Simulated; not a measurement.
# PrO2, LDA +U: a self-consistent calculation at fixed positions

Program: an electronic-structure code (development build), plane waves with its own PAW datasets. The cell is a known structure type with other elements put in, at an estimated volume. It was generated, and needn't be a real material.

## Input

Lengths are in Å, energies in eV and positions fractional. Keys for the starting density, mixing and convergence are left out.

```yaml
crystal:
  lattice:
    - [0.0, 2.65046532, 2.65046532]
    - [2.65046532, 0.0, 2.65046532]
    - [2.65046532, 2.65046532, 0.0]
  atoms:
    - { symbol: Pr, position: [0.0, 0.0, 0.0], spin: 1.0 }
    - { symbol: O, position: [0.25, 0.25, 0.25] }
    - { symbol: O, position: [0.75, 0.75, 0.75] }
kpoints:
  mp_grid: { grid: [6, 6, 6], shift: [0.0, 0.0, 0.0] }
magnetization:
  spin_polarized: true
scf:
  occupations: { method: fermi_dirac, width: 0.0656 }
hamiltonian:
  pseudopotentials: { kind: paw }
  xc: lda
  hubbard:
    projectors: all-electron-ortho-atomic
    sites: [{ species: Pr, l: f, u_eff: 2.34 }]
basis:
  ecutwfc: 420
```

## Result

- Free energy: -7866.3485 eV per cell, -2622.1162 eV per atom (its zero depends on the PAW datasets)
- Energy extrapolated to zero smearing: -7866.3485 eV per cell
- Valence electrons: 25
- k-points at the start of the run: 112 (the crystal's symmetry wasn't imposed)
- Spin: collinear
- Total spin moment of the cell: about 1.0 μB

Electrons near each atom are the smooth valence density's integral over a sphere (radii in Å: Pr 1.40, O 0.95). The spheres may overlap, only waves up to 11 Å⁻¹ are summed, and the values aren't ionic charges. The spin moments are the program's own, from other spheres that don't overlap.

| Atom | Electrons | Spin moment, μB |
|---|---|---|
| Pr 1 | 10.65 | 1.06 |
| O 2 | 5.70 | -0.06 |
| O 3 | 5.70 | -0.06 |

Eigenvalues of the Hubbard occupation matrices (spin up; spin down):

- Pr 1 4f: 0.05 0.05 0.08 0.08 0.09 0.17 0.99; 0.03 0.04 0.04 0.06 0.06 0.06 0.13

Long-wave Fourier components of the smooth valence density, as its integral over the cell times exp(-iG·r), in electrons:

| h k l | d, Å | Re | Im |
|---|---|---|---|
| 0 0 1 | 3.061 | 5.72 | 0.00 |
| 0 1 0 | 3.061 | 5.72 | 0.00 |
| 1 0 0 | 3.061 | 5.72 | 0.00 |
| 1 1 1 | 3.061 | 5.72 | 0.00 |
| 0 1 1 | 2.651 | -3.74 | 0.00 |
| 1 0 1 | 2.651 | -3.76 | 0.00 |
| 1 1 0 | 2.651 | -3.74 | 0.00 |
| 0 1 -1 | 1.874 | 7.31 | 0.00 |
| 1 0 -1 | 1.874 | 7.27 | 0.00 |
| 1 1 2 | 1.874 | 7.31 | 0.00 |
| 1 2 1 | 1.874 | 7.27 | 0.00 |
| 1 -1 0 | 1.874 | 7.31 | 0.00 |
| 2 1 1 | 1.874 | 7.31 | 0.00 |
| 0 1 2 | 1.598 | 0.77 | 0.00 |

This state isn't known to be the ground state. An open f shell has many self-consistent states, and a run often ends in a higher one.
